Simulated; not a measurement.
# CoRe, PBE: a self-consistent calculation at fixed positions

Program: an electronic-structure code (development build), plane waves with its own PAW datasets. The cell is a known structure type with other elements put in, at an estimated volume. It was generated, and needn't be a real material.

## Input

Lengths are in Å, energies in eV and positions fractional. Keys for the starting density, mixing and convergence are left out.

```yaml
crystal:
  lattice:
    - [2.935676, 0.0, 0.0]
    - [0.0, 2.935676, 0.0]
    - [0.0, 0.0, 2.935676]
  atoms:
    - { symbol: Co, position: [0.0, 0.0, 0.0] }
    - { symbol: Re, position: [0.5, 0.5, 0.5] }
kpoints:
  mp_grid: { grid: [6, 6, 6], shift: [0.0, 0.0, 0.0] }
magnetization:
  spin_polarized: false
scf:
  occupations: { method: fermi_dirac, width: 0.0425 }
  lower_state_search: "off"
hamiltonian:
  pseudopotentials: { kind: paw }
  xc: pbe
basis:
  ecutwfc: 420
```

## Result

- Free energy: -15993.4460 eV per cell, -7996.7230 eV per atom (its zero depends on the PAW datasets)
- Energy extrapolated to zero smearing: -15993.4315 eV per cell
- Valence electrons: 32
- k-points at the start of the run: 20
- Spin: not polarised

Electrons near each atom are the smooth valence density's integral over a sphere (radii in Å: Co 1.39, Re 1.40). The spheres may overlap, only waves up to 11 Å⁻¹ are summed, and the values aren't ionic charges.

| Atom | Electrons |
|---|---|
| Co 1 | 17.37 |
| Re 2 | 13.97 |

Long-wave Fourier components of the smooth valence density, as its integral over the cell times exp(-iG·r), in electrons:

| h k l | d, Å | Re | Im |
|---|---|---|---|
| 0 0 1 | 2.936 | 4.47 | 0.00 |
| 0 1 0 | 2.936 | 4.47 | 0.00 |
| 1 0 0 | 2.936 | 4.47 | 0.00 |
| 0 1 1 | 2.076 | 14.7 | 0.00 |
| 0 1 -1 | 2.076 | 14.7 | 0.00 |
| 1 0 1 | 2.076 | 14.7 | 0.00 |
| 1 0 -1 | 2.076 | 14.7 | 0.00 |
| 1 1 0 | 2.076 | 14.7 | 0.00 |
| 1 -1 0 | 2.076 | 14.7 | 0.00 |
| 1 1 1 | 1.695 | 4.92 | 0.00 |
| 1 1 -1 | 1.695 | 4.92 | 0.00 |
| 1 -1 1 | 1.695 | 4.92 | 0.00 |
| 1 -1 -1 | 1.695 | 4.92 | 0.00 |
| 0 0 2 | 1.468 | 9.01 | 0.00 |

This state isn't known to be the ground state.
